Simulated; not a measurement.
# PtSnHf, PBE: a self-consistent calculation at fixed positions

Program: an electronic-structure code (development build), plane waves with its own PAW datasets. The cell is strained, with displaced atoms. It was generated, and needn't be a real material.

## Input

Lengths are in Å, energies in eV and positions fractional. Keys for the starting density, mixing and convergence are left out.

```yaml
crystal:
  lattice:
    - [-0.006625, 3.140554, 3.170593]
    - [3.217965, -0.051841, 3.21581]
    - [3.198608, 3.166413, -0.032484]
  atoms:
    - { symbol: Pt, position: [0.51197, 0.506118, 0.507923] }
    - { symbol: Sn, position: [0.962909, 0.037249, 0.991887] }
    - { symbol: Hf, position: [0.264211, 0.242966, 0.236953] }
kpoints:
  mp_grid: { grid: [5, 5, 5], shift: [0.5, 0.5, 0.5] }
magnetization:
  spin_polarized: false
scf:
  occupations: { method: fermi_dirac }
  lower_state_search: "off"
hamiltonian:
  pseudopotentials: { kind: paw }
  xc: pbe
basis:
  ecutwfc: 420
```

## Result

- Free energy: -34268.9753 eV per cell, -11422.9918 eV per atom (its zero depends on the PAW datasets)
- Energy extrapolated to zero smearing: -34268.9472 eV per cell
- Valence electrons: 58
- k-points at the start of the run: 63
- Spin: not polarised

Electrons near each atom are the smooth valence density's integral over a sphere (radii in Å: Pt 1.40, Sn 1.40, Hf 1.40). The spheres may overlap, only waves up to 11 Å⁻¹ are summed, and the values aren't ionic charges.

| Atom | Electrons |
|---|---|
| Pt 1 | 17.00 |
| Sn 2 | 12.51 |
| Hf 3 | 24.20 |

Long-wave Fourier components of the smooth valence density, as the integral over the cell of the density times exp(-iG·r), in electrons:

| h k l | d, Å | Re | Im |
|---|---|---|---|
| 0 1 0 | 3.740 | -2.61 | -21.4 |
| 0 0 1 | 3.710 | -1.63 | -18.4 |
| 1 0 0 | 3.670 | -5.22 | -16.2 |
| 1 1 1 | 3.660 | -3.79 | 22.0 |
| 0 1 1 | 3.212 | 1.95 | -4.91 |
| 1 1 0 | 3.209 | 1.93 | -0.50 |
| 1 0 1 | 3.179 | 1.50 | 1.10 |
| 0 1 -1 | 2.286 | 27.8 | -2.18 |
| 1 2 1 | 2.274 | 27.6 | -1.57 |
| 1 -1 0 | 2.268 | 27.0 | 0.63 |
| 1 0 -1 | 2.266 | 27.4 | -1.44 |
| 1 1 2 | 2.250 | 27.2 | 0.61 |
| 2 1 1 | 2.231 | 26.7 | -0.84 |
| 1 2 0 | 1.950 | -1.06 | 11.5 |

This state isn't known to be the ground state.
